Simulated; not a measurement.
# I6Ir2, PBE with spin-orbit coupling: a self-consistent calculation at fixed positions

Program: an electronic-structure code (development build), plane waves with its own PAW datasets. The cell is a known structure type with other elements put in, at an estimated volume. It was generated, and needn't be a real material.

## Input

Lengths are in Å, energies in eV and positions fractional. Keys for the starting density, mixing and convergence are left out.

```yaml
crystal:
  lattice:
    - [6.97130139, 0.0, 0.0]
    - [3.4856512, -6.07499175, 0.0]
    - [2.24928468, 0.0, -6.64521041]
  atoms:
    - { symbol: I, position: [0.419, 0.656, 0.228] }
    - { symbol: I, position: [0.925, 0.656, 0.772] }
    - { symbol: I, position: [0.581, 0.344, 0.772] }
    - { symbol: I, position: [0.075, 0.344, 0.228] }
    - { symbol: Ir, position: [0.167, 0.666, 0.0], spin: 1, spin_axis: [0.32061, 0.0, -0.94721] }
    - { symbol: Ir, position: [0.833, 0.334, 0.0], spin: 1, spin_axis: [0.32061, 0.0, -0.94721] }
    - { symbol: I, position: [0.233, 0.0, 0.774] }
    - { symbol: I, position: [0.767, 0.0, 0.226] }
kpoints:
  mp_grid: { grid: [3, 3, 3], shift: [0.0, 0.0, 0.0] }
magnetization:
  noncollinear: true
  spin_orbit: true
scf:
  occupations: { method: gaussian, width: 0.1161 }
hamiltonian:
  pseudopotentials: { kind: paw_fr }
  xc: pbe
basis:
  ecutwfc: 420
```

## Result

- Free energy: -69030.8679 eV per cell, -8628.8585 eV per atom (its zero depends on the PAW datasets)
- Energy extrapolated to zero smearing: -69030.8679 eV per cell
- Valence electrons: 136
- k-points at the start of the run: 10
- Spin: spinor wavefunctions, with every site's spin moment under 0.01 μB

Electrons near each atom are the smooth valence density's integral over a sphere (radii in Å: I 1.40, Ir 1.40). The spheres may overlap, only waves up to 11 Å⁻¹ are summed, and the values aren't ionic charges.

| Atom | Electrons |
|---|---|
| I 1 | 15.07 |
| I 2 | 15.07 |
| I 3 | 15.07 |
| I 4 | 15.07 |
| Ir 5 | 15.81 |
| Ir 6 | 15.81 |
| I 7 | 15.06 |
| I 8 | 15.06 |

Long-wave Fourier components of the smooth valence density, as its integral over the cell times exp(-iG·r), in electrons:

| h k l | d, Å | Re | Im |
|---|---|---|---|
| 0 0 1 | 6.645 | 43.0 | 0.00 |
| 0 1 0 | 6.075 | -18.1 | 0.00 |
| 1 0 0 | 5.802 | 18.0 | 0.00 |
| 1 1 0 | 5.802 | 18.0 | 0.00 |
| 1 0 1 | 5.147 | 15.7 | 0.00 |
| 1 1 1 | 5.147 | 15.7 | 0.00 |
| 0 1 1 | 4.484 | -13.2 | 0.00 |
| 0 1 -1 | 4.484 | -13.2 | 0.00 |
| 1 0 -1 | 3.864 | 11.1 | 0.00 |
| 1 1 -1 | 3.864 | 11.1 | 0.00 |
| 1 2 0 | 3.452 | -20.9 | 0.00 |
| 1 -1 0 | 3.452 | -20.9 | 0.00 |
| 2 1 1 | 3.427 | 15.9 | 0.00 |
| 0 0 2 | 3.323 | -41.2 | 0.00 |

This state isn't known to be the ground state.
